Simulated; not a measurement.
# O10Sr2CsTa3, r2SCAN: a self-consistent calculation at fixed positions

Program: an electronic-structure code (development build), plane waves with its own PAW datasets. The cell is strained, with displaced atoms. It was generated, and needn't be a real material.

## Input

Lengths are in Å, energies in eV and positions fractional. Keys for the starting density, mixing and convergence are left out.

```yaml
crystal:
  lattice:
    - [3.99128317, 0.0406946, -0.03197245]
    - [0.0406946, 3.9128187, 0.0428643]
    - [-0.12739697, 0.17079647, 15.88386947]
  atoms:
    - { symbol: O, position: [0.01342153, 0.50050373, 0.25284526] }
    - { symbol: O, position: [0.51379672, 0.0171203, 0.25746097] }
    - { symbol: O, position: [0.99755911, 0.49482992, 0.74340262] }
    - { symbol: O, position: [0.50726621, 0.96947557, 0.74318142] }
    - { symbol: Sr, position: [0.50357756, 0.52721612, 0.14545663] }
    - { symbol: Sr, position: [0.52606372, 0.4827833, 0.85527066] }
    - { symbol: O, position: [0.00744404, 0.01125604, 0.39155233] }
    - { symbol: O, position: [0.98474488, 0.95344833, 0.59826726] }
    - { symbol: Cs, position: [0.51483683, 0.50357603, 0.49974521] }
    - { symbol: Ta, position: [0.98807415, 0.0139319, 0.28655617] }
    - { symbol: Ta, position: [0.96588694, 0.00025092, 0.72188288] }
    - { symbol: O, position: [0.98011668, 0.9985926, 0.12602906] }
    - { symbol: O, position: [0.02016165, 0.98514568, 0.8766756] }
    - { symbol: O, position: [0.00927867, 0.51815385, 0.99541993] }
    - { symbol: O, position: [0.49837377, 0.00994537, 4.838e-05] }
    - { symbol: Ta, position: [0.00284715, 0.99057242, 0.00628511] }
kpoints:
  mp_grid: { grid: [5, 5, 2], shift: [0.5, 0.0, 0.5] }
magnetization:
  spin_polarized: false
scf:
  occupations: { method: fermi_dirac, width: 0.0331 }
  lower_state_search: "off"
hamiltonian:
  pseudopotentials: { kind: paw }
  xc: r2scan
basis:
  ecutwfc: 500
```

## Result

- Free energy: -48338.3610 eV per cell, -3021.1476 eV per atom (its zero depends on the PAW datasets)
- Energy extrapolated to zero smearing: -48338.3610 eV per cell
- Valence electrons: 128
- k-points at the start of the run: 25
- Spin: not polarised

Electrons near each atom are the smooth valence density's integral over a sphere (radii in Å: O 0.95, Sr 1.40, Cs 1.40, Ta 1.40). The spheres may overlap, only waves up to 11 Å⁻¹ are summed, and the values aren't ionic charges.

| Atom | Electrons |
|---|---|
| O 1 | 5.81 |
| O 2 | 5.80 |
| O 3 | 5.83 |
| O 4 | 5.82 |
| Sr 5 | 8.02 |
| Sr 6 | 8.02 |
| O 7 | 5.89 |
| O 8 | 5.60 |
| Cs 9 | 6.69 |
| Ta 10 | 12.29 |
| Ta 11 | 11.64 |
| O 12 | 5.77 |
| O 13 | 5.71 |
| O 14 | 5.86 |
| O 15 | 5.82 |
| Ta 16 | 12.02 |

Long-wave Fourier components of the smooth valence density, as the integral over the cell of the density times exp(-iG·r), in electrons:

| h k l | d, Å | Re | Im |
|---|---|---|---|
| 0 0 1 | 15.880 | 20.6 | -0.58 |
| 0 0 2 | 7.940 | -14.8 | 0.52 |
| 0 0 3 | 5.293 | 11.3 | -0.69 |
| 1 0 0 | 3.990 | 28.8 | 4.07 |
| 0 0 4 | 3.970 | 25.0 | -2.24 |
| 0 1 0 | 3.912 | 28.5 | 2.46 |
| 1 0 -1 | 3.885 | 2.91 | -0.46 |
| 1 0 1 | 3.855 | -0.30 | -1.39 |
| 0 1 1 | 3.817 | -0.93 | -0.40 |
| 0 1 -1 | 3.779 | 3.30 | 1.35 |
| 1 0 -2 | 3.589 | -6.25 | -3.10 |
| 1 0 2 | 3.542 | -3.15 | -2.23 |
| 0 1 2 | 3.540 | -1.44 | 1.85 |
| 0 1 -2 | 3.479 | -7.71 | 1.07 |

This state isn't known to be the ground state.
